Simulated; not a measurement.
# Na2S4Cr2, r2SCAN +U: a self-consistent calculation at fixed positions

Program: an electronic-structure code (development build), plane waves with its own PAW datasets. The cell matches entry 1538537 of the Crystallography Open Database, at 1.009 times its volume per atom.

## Input

Lengths are in Å, energies in eV and positions fractional. Keys for the starting density, mixing and convergence are left out.

```yaml
crystal:
  lattice:
    - [1.77247465, -1.0233408, 13.03359694]
    - [-1.77247465, 1.0233408, 6.51679847]
    - [1.77247465, 3.07002239, 0.0]
  atoms:
    - { symbol: Na, position: [0.0, 0.5, 0.5] }
    - { symbol: Na, position: [0.5, 0.5, 0.0] }
    - { symbol: S, position: [0.263, 0.263, 0.0] }
    - { symbol: S, position: [0.763, 0.263, 0.5] }
    - { symbol: S, position: [0.237, 0.737, 0.5] }
    - { symbol: S, position: [0.737, 0.737, 0.0] }
    - { symbol: Cr, position: [0.0, 0.0, 0.0] }
    - { symbol: Cr, position: [0.5, 0.0, 0.5] }
kpoints:
  mp_grid: { grid: [3, 6, 5], shift: [0.5, 0.5, 0.0] }
magnetization:
  spin_polarized: true
scf:
  occupations: { method: fermi_dirac }
hamiltonian:
  pseudopotentials: { kind: paw }
  xc: r2scan
  hubbard: { projectors: atomic, sites: [{ species: Cr, l: d, u_eff: 3.7 }] }
basis:
  ecutwfc: 500
```

## Result

- Free energy: -13371.1179 eV per cell, -1671.3897 eV per atom (its zero depends on the PAW datasets)
- Energy extrapolated to zero smearing: -13371.1175 eV per cell
- Valence electrons: 70
- k-points at the start of the run: 27
- Spin: collinear
- Total spin moment of the cell: about 6.0 μB

Electrons near each atom are the smooth valence density's integral over a sphere (radii in Å: Na 1.40, S 1.32, Cr 1.40). The spheres may overlap, only waves up to 11 Å⁻¹ are summed, and the values aren't ionic charges. The spin moments are the program's own, from other spheres that don't overlap.

| Atom | Electrons | Spin moment, μB |
|---|---|---|
| Na 1 | 8.35 | -0.01 |
| Na 2 | 8.35 | -0.01 |
| S 3 | 5.45 | -0.20 |
| S 4 | 5.45 | -0.20 |
| S 5 | 5.45 | -0.20 |
| S 6 | 5.45 | -0.20 |
| Cr 7 | 13.20 | 3.13 |
| Cr 8 | 13.20 | 3.13 |

Long-wave Fourier components of the smooth valence density, as its integral over the cell times exp(-iG·r), in electrons:

| h k l | d, Å | Re | Im |
|---|---|---|---|
| 2 1 0 | 6.517 | 13.7 | 0.00 |
| 4 2 0 | 3.258 | 22.5 | 0.00 |
| 1 0 1 | 3.033 | 4.53 | 0.00 |
| 1 0 -1 | 3.033 | 4.53 | 0.00 |
| 0 1 0 | 3.033 | 4.54 | 0.00 |
| 1 1 1 | 2.929 | 21.4 | 0.00 |
| 1 1 -1 | 2.929 | 21.4 | 0.00 |
| 2 0 0 | 2.929 | 21.4 | 0.00 |
| 3 1 1 | 2.600 | 36.9 | 0.00 |
| 3 1 -1 | 2.600 | 36.9 | 0.00 |
| 2 2 0 | 2.600 | 36.9 | 0.00 |
| 3 2 1 | 2.415 | 1.27 | 0.00 |
| 3 2 -1 | 2.415 | 1.27 | 0.00 |
| 4 1 0 | 2.415 | 1.27 | 0.00 |

This state isn't known to be the ground state.
